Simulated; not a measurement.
# Tm2Ru4, r2SCAN: a self-consistent calculation at fixed positions

Program: an electronic-structure code (development build), plane waves with its own PAW datasets. The cell is a known structure type with other elements put in, at an estimated volume. It was generated, and needn't be a real material.

## Input

Lengths are in Å, energies in eV and positions fractional. Keys for the starting density, mixing and convergence are left out.

```yaml
crystal:
  lattice:
    - [0.0, 3.89217554, 3.89217554]
    - [3.89217554, 0.0, 3.89217554]
    - [3.89217554, 3.89217554, 0.0]
  atoms:
    - { symbol: Tm, position: [0.0, 0.0, 0.0], spin: 2.0 }
    - { symbol: Tm, position: [0.25, 0.25, 0.25], spin: 2.0 }
    - { symbol: Ru, position: [0.625, 0.625, 0.625], spin: 2.0 }
    - { symbol: Ru, position: [0.125, 0.625, 0.625], spin: 2.0 }
    - { symbol: Ru, position: [0.625, 0.625, 0.125], spin: 2.0 }
    - { symbol: Ru, position: [0.625, 0.125, 0.625], spin: 2.0 }
kpoints:
  mp_grid: { grid: [4, 4, 4], shift: [0.0, 0.0, 0.0] }
magnetization:
  spin_polarized: true
scf:
  occupations: { method: fermi_dirac }
hamiltonian:
  pseudopotentials: { kind: paw }
  xc: r2scan
basis:
  ecutwfc: 500
```

## Result

- Free energy: -49409.3839 eV per cell, -8234.8973 eV per atom (its zero depends on the PAW datasets)
- Energy extrapolated to zero smearing: -49409.2338 eV per cell
- Valence electrons: 110
- k-points at the start of the run: 36 (the crystal's symmetry wasn't imposed)
- Spin: collinear
- Total spin moment of the cell: about 6.2 μB

Electrons near each atom are the smooth valence density's integral over a sphere (radii in Å: Tm 1.40, Ru 1.40). The spheres may overlap, only waves up to 11 Å⁻¹ are summed, and the values aren't ionic charges. The spin moments are the program's own, from other spheres that don't overlap.

| Atom | Electrons | Spin moment, μB |
|---|---|---|
| Tm 1 | 20.75 | 1.59 |
| Tm 2 | 20.75 | 1.59 |
| Ru 3 | 15.02 | 0.82 |
| Ru 4 | 15.02 | 0.83 |
| Ru 5 | 15.02 | 0.83 |
| Ru 6 | 15.02 | 0.83 |

Long-wave Fourier components of the smooth valence density, as the integral over the cell of the density times exp(-iG·r), in electrons:

| h k l | d, Å | Re | Im |
|---|---|---|---|
| 0 0 1 | 4.494 | 0.97 | -0.97 |
| 0 1 0 | 4.494 | 0.97 | -0.97 |
| 1 0 0 | 4.494 | 0.97 | -0.97 |
| 1 1 1 | 4.494 | 0.97 | 0.97 |
| 0 1 -1 | 2.752 | 29.5 | 0.00 |
| 1 0 -1 | 2.752 | 29.5 | 0.00 |
| 1 1 2 | 2.752 | 29.5 | 0.00 |
| 1 2 1 | 2.752 | 29.5 | 0.00 |
| 1 -1 0 | 2.752 | 29.5 | 0.00 |
| 2 1 1 | 2.752 | 29.5 | 0.00 |
| 0 1 2 | 2.347 | 23.6 | 23.6 |
| 0 2 1 | 2.347 | 23.6 | 23.6 |
| 1 0 2 | 2.347 | 23.6 | 23.6 |
| 1 1 -1 | 2.347 | 23.6 | -23.6 |

This state isn't known to be the ground state. An open f shell has many self-consistent states, and a run often ends in a higher one.
